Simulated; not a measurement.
# GdPbAu, a composed functional: a self-consistent calculation at fixed positions

Program: an electronic-structure code (development build), plane waves with its own PAW datasets. The cell matches entry 1510160 of the Crystallography Open Database, at 0.963 times its volume per atom.

## Input

Lengths are in Å, energies in eV and positions fractional. Keys for the starting density, mixing and convergence are left out.

```yaml
crystal:
  lattice:
    - [0.0, 3.34548877, 3.34548877]
    - [3.34548877, 0.0, 3.34548877]
    - [3.34548877, 3.34548877, 0.0]
  atoms:
    - { symbol: Gd, position: [0.5, 0.5, 0.5] }
    - { symbol: Pb, position: [0.0, 0.0, 0.0] }
    - { symbol: Au, position: [0.25, 0.25, 0.25] }
kpoints:
  mp_grid: { grid: [5, 5, 5], shift: [0.0, 0.0, 0.0] }
magnetization:
  spin_polarized: false
scf:
  occupations: { method: fermi_dirac, width: 0.0618 }
  lower_state_search: "off"
hamiltonian:
  pseudopotentials: { kind: paw }
  xc: { exchange: { pbe: 0.5, slater: 0.5 }, correlation: lyp }
basis:
  ecutwfc: 420
```

## Result

- Free energy: -33815.9888 eV per cell, -11271.9963 eV per atom (its zero depends on the PAW datasets)
- Energy extrapolated to zero smearing: -33815.7485 eV per cell
- Valence electrons: 51
- k-points at the start of the run: 10
- Spin: not polarised

Electrons near each atom are the smooth valence density's integral over a sphere (radii in Å: Gd 1.40, Pb 1.40, Au 1.40). The spheres may overlap, only waves up to 11 Å⁻¹ are summed, and the values aren't ionic charges.

| Atom | Electrons |
|---|---|
| Gd 1 | 15.93 |
| Pb 2 | 12.20 |
| Au 3 | 18.05 |

Long-wave Fourier components of the smooth valence density, as the integral over the cell of the density times exp(-iG·r), in electrons:

| h k l | d, Å | Re | Im |
|---|---|---|---|
| 0 0 1 | 3.863 | -3.25 | -14.1 |
| 0 1 0 | 3.863 | -3.25 | -14.1 |
| 1 0 0 | 3.863 | -3.25 | -14.1 |
| 1 1 1 | 3.863 | -3.25 | 14.1 |
| 0 1 1 | 3.345 | 7.02 | 0.00 |
| 1 0 1 | 3.345 | 7.02 | 0.00 |
| 1 1 0 | 3.345 | 7.02 | 0.00 |
| 1 2 1 | 2.366 | 22.8 | 0.00 |
| 2 1 1 | 2.366 | 22.8 | 0.00 |
| 0 1 -1 | 2.366 | 22.8 | 0.00 |
| 1 0 -1 | 2.366 | 22.8 | 0.00 |
| 1 1 2 | 2.366 | 22.8 | 0.00 |
| 1 -1 0 | 2.366 | 22.8 | 0.00 |
| 0 1 2 | 2.017 | -2.43 | 7.03 |

This state isn't known to be the ground state. Spin polarisation was switched off, and a magnetic state may lie much lower.
